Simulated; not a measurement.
# Tb4Se3N2, PBE: a self-consistent calculation at fixed positions

Program: an electronic-structure code (development build), plane waves with its own PAW datasets. The cell matches entry 1534608 of the Crystallography Open Database, at 0.988 times its volume per atom.

## Input

Lengths are in Å, energies in eV and positions fractional. Keys for the starting density, mixing and convergence are left out.

```yaml
crystal:
  lattice:
    - [0.0, 3.92725, 0.0]
    - [6.641166, -1.963625, 0.0]
    - [0.032868, 1.963625, -7.848335]
  atoms:
    - { symbol: Tb, position: [0.11416, 0.86915, 0.64083] }
    - { symbol: Tb, position: [0.88584, 0.13085, 0.35917] }
    - { symbol: Se, position: [0.0, 0.0, 0.0] }
    - { symbol: "N", position: [0.2887, 0.9376, 0.3602] }
    - { symbol: "N", position: [0.7113, 0.0624, 0.6398] }
    - { symbol: Se, position: [0.39381, 0.55982, 0.7722] }
    - { symbol: Se, position: [0.60619, 0.44018, 0.2278] }
    - { symbol: Tb, position: [0.29206, 0.73251, 0.14839] }
    - { symbol: Tb, position: [0.70794, 0.26749, 0.85161] }
kpoints:
  mp_grid: { grid: [5, 3, 3], shift: [0.0, 0.0, 0.0] }
magnetization:
  spin_polarized: false
scf:
  occupations: { method: fermi_dirac }
  lower_state_search: "off"
hamiltonian:
  pseudopotentials: { kind: paw }
  xc: pbe
basis:
  ecutwfc: 420
```

## Result

- Free energy: -56944.7317 eV per cell, -6327.1924 eV per atom (its zero depends on the PAW datasets)
- Energy extrapolated to zero smearing: -56943.2325 eV per cell
- Valence electrons: 134
- k-points at the start of the run: 23
- Spin: not polarised

Electrons near each atom are the smooth valence density's integral over a sphere (radii in Å: Tb 1.40, Se 1.40, N 1.02). The spheres may overlap, only waves up to 11 Å⁻¹ are summed, and the values aren't ionic charges.

| Atom | Electrons |
|---|---|
| Tb 1 | 16.96 |
| Tb 2 | 16.96 |
| Se 3 | 15.15 |
| N 4 | 4.84 |
| N 5 | 4.84 |
| Se 6 | 15.08 |
| Se 7 | 15.08 |
| Tb 8 | 16.96 |
| Tb 9 | 16.96 |

Long-wave Fourier components of the smooth valence density, as its integral over the cell times exp(-iG·r), in electrons:

| h k l | d, Å | Re | Im |
|---|---|---|---|
| 0 0 1 | 7.848 | 11.8 | 0.00 |
| 0 1 0 | 6.641 | 15.2 | 0.00 |
| 0 1 1 | 5.080 | -10.8 | 0.00 |
| 0 1 -1 | 5.059 | -10.2 | 0.00 |
| 0 0 2 | 3.924 | -26.8 | 0.00 |
| 1 0 1 | 3.663 | -4.02 | 0.00 |
| 1 -1 0 | 3.663 | -4.02 | 0.00 |
| 1 0 0 | 3.661 | 4.03 | 0.00 |
| 1 -1 1 | 3.661 | 4.03 | 0.00 |
| 0 1 2 | 3.385 | 65.8 | 0.00 |
| 0 1 -2 | 3.372 | -7.99 | 0.00 |
| 0 2 0 | 3.321 | 7.92 | 0.00 |
| 0 2 1 | 3.063 | -6.13 | 0.00 |
| 1 0 2 | 3.058 | -0.11 | 0.00 |

This state isn't known to be the ground state.
